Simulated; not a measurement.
# CuO2Cr, a composed functional: a self-consistent calculation at fixed positions

Program: an electronic-structure code (development build), plane waves with its own PAW datasets. The cell is strained, with displaced atoms. It was generated, and needn't be a real material.

## Input

Lengths are in Å, energies in eV and positions fractional. Keys for the starting density, mixing and convergence are left out.

```yaml
crystal:
  lattice:
    - [2.9463, 0.065347, 3.2e-05]
    - [-1.416558, 2.539938, -0.037016]
    - [-0.037668, -1.796972, 5.590162]
  atoms:
    - { symbol: Cu, position: [0.006385, 0.002886, 0.002133] }
    - { symbol: O, position: [0.094566, 0.20204, 0.319782] }
    - { symbol: O, position: [0.901816, 0.79125, 0.680878] }
    - { symbol: Cr, position: [0.50324, 0.998929, 0.499173] }
kpoints:
  mp_grid: { grid: [5, 5, 2], shift: [0, 0, 0] }
magnetization:
  spin_polarized: false
scf:
  occupations: { method: fermi_dirac }
hamiltonian:
  pseudopotentials: { kind: paw }
  xc:
    exchange: pbe
    correlation: pbe
    exx: { coeff: 0.307, omega: 0.275 }
basis:
  ecutwfc: 420
```

## Result

The hybrid ran on the mesh above. Its free energy and density were then corrected to a 7×7×3 mesh, by adding the change that a PBE run showed between the two meshes.

- Free energy: -11133.3259 eV per cell, -2783.3315 eV per atom (its zero depends on the PAW datasets)
- Valence electrons: 45
- k-points at the start of the run: 26
- Spin: not polarised

Electrons near each atom are the smooth valence density's integral over a sphere (radii in Å: Cu 1.40, O 0.95, Cr 1.40). The spheres may overlap, only waves up to 11 Å⁻¹ are summed, and the values aren't ionic charges.

| Atom | Electrons |
|---|---|
| Cu 1 | 19.33 |
| O 2 | 5.86 |
| O 3 | 5.84 |
| Cr 4 | 14.19 |

Long-wave Fourier components of the smooth valence density, as its integral over the cell times exp(-iG·r), in electrons:

| h k l | d, Å | Re | Im |
|---|---|---|---|
| 0 0 1 | 5.564 | 0.58 | -0.28 |
| 0 0 2 | 2.782 | 17.5 | -0.27 |
| 1 0 0 | 2.568 | 11.8 | -0.30 |
| 0 1 -1 | 2.551 | 11.3 | 0.07 |
| 1 0 -1 | 2.496 | 22.7 | -0.54 |
| 1 -1 0 | 2.474 | 11.2 | -0.13 |
| 0 1 0 | 2.436 | 23.1 | -0.14 |
| 1 -1 1 | 2.411 | 22.7 | -0.65 |
| 0 1 -2 | 2.217 | 13.3 | -0.08 |
| 1 0 1 | 2.196 | 13.7 | -0.83 |
| 1 -1 -1 | 2.135 | 13.1 | -0.28 |
| 1 0 -2 | 2.068 | -1.15 | -0.04 |
| 1 -1 2 | 2.019 | -1.18 | -0.37 |
| 0 1 1 | 2.008 | -1.11 | -0.56 |

This state isn't known to be the ground state.
